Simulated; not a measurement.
# Sb3AlF6, r2SCAN: a self-consistent calculation at fixed positions

Program: an electronic-structure code (development build), plane waves with its own PAW datasets. The cell is a known structure type with other elements put in, at an estimated volume. It was generated, and needn't be a real material.

## Input

Lengths are in Å, energies in eV and positions fractional. Keys for the starting density, mixing and convergence are left out.

```yaml
crystal:
  lattice:
    - [0.0, 4.209001, 4.209001]
    - [4.209001, 0.0, 4.209001]
    - [4.209001, 4.209001, 0.0]
  atoms:
    - { symbol: Sb, position: [0.75, 0.75, 0.75] }
    - { symbol: Sb, position: [0.25, 0.25, 0.25] }
    - { symbol: Sb, position: [0.0, 0.0, 0.0] }
    - { symbol: Al, position: [0.5, 0.5, 0.5] }
    - { symbol: F, position: [0.3067, 0.6933, 0.6933] }
    - { symbol: F, position: [0.6933, 0.3067, 0.6933] }
    - { symbol: F, position: [0.6933, 0.3067, 0.3067] }
    - { symbol: F, position: [0.3067, 0.6933, 0.3067] }
    - { symbol: F, position: [0.6933, 0.6933, 0.3067] }
    - { symbol: F, position: [0.3067, 0.3067, 0.6933] }
kpoints:
  mp_grid: { grid: [4, 4, 4], shift: [0.0, 0.0, 0.0] }
magnetization:
  spin_polarized: false
scf:
  occupations: { method: fermi_dirac }
  lower_state_search: "off"
hamiltonian:
  pseudopotentials: { kind: paw }
  xc: r2scan
basis:
  ecutwfc: 500
```

## Result

- Free energy: -24893.9271 eV per cell, -2489.3927 eV per atom (its zero depends on the PAW datasets)
- Energy extrapolated to zero smearing: -24893.8445 eV per cell
- Valence electrons: 90
- k-points at the start of the run: 8
- Spin: not polarised

Electrons near each atom are the smooth valence density's integral over a sphere (radii in Å: Sb 1.40, Al 1.40, F 0.96). The spheres may overlap, only waves up to 11 Å⁻¹ are summed, and the values aren't ionic charges.

| Atom | Electrons |
|---|---|
| Sb 1 | 12.67 |
| Sb 2 | 12.67 |
| Sb 3 | 12.64 |
| Al 4 | 9.20 |
| F 5 | 6.86 |
| F 6 | 6.86 |
| F 7 | 6.86 |
| F 8 | 6.86 |
| F 9 | 6.86 |
| F 10 | 6.86 |

Long-wave Fourier components of the smooth valence density, as its integral over the cell times exp(-iG·r), in electrons:

| h k l | d, Å | Re | Im |
|---|---|---|---|
| 0 0 1 | 4.860 | -3.30 | 0.00 |
| 0 1 0 | 4.860 | -3.30 | 0.00 |
| 1 0 0 | 4.860 | -3.30 | 0.00 |
| 1 1 1 | 4.860 | -3.30 | 0.00 |
| 0 1 1 | 4.209 | 5.78 | 0.00 |
| 1 0 1 | 4.209 | 5.78 | 0.00 |
| 1 1 0 | 4.209 | 5.78 | 0.00 |
| 0 1 -1 | 2.976 | 20.9 | 0.00 |
| 1 0 -1 | 2.976 | 20.9 | 0.00 |
| 1 1 2 | 2.976 | 20.9 | 0.00 |
| 1 2 1 | 2.976 | 20.9 | 0.00 |
| 1 -1 0 | 2.976 | 20.9 | 0.00 |
| 2 1 1 | 2.976 | 20.9 | 0.00 |
| 0 1 2 | 2.538 | 9.11 | 0.00 |

This state isn't known to be the ground state.
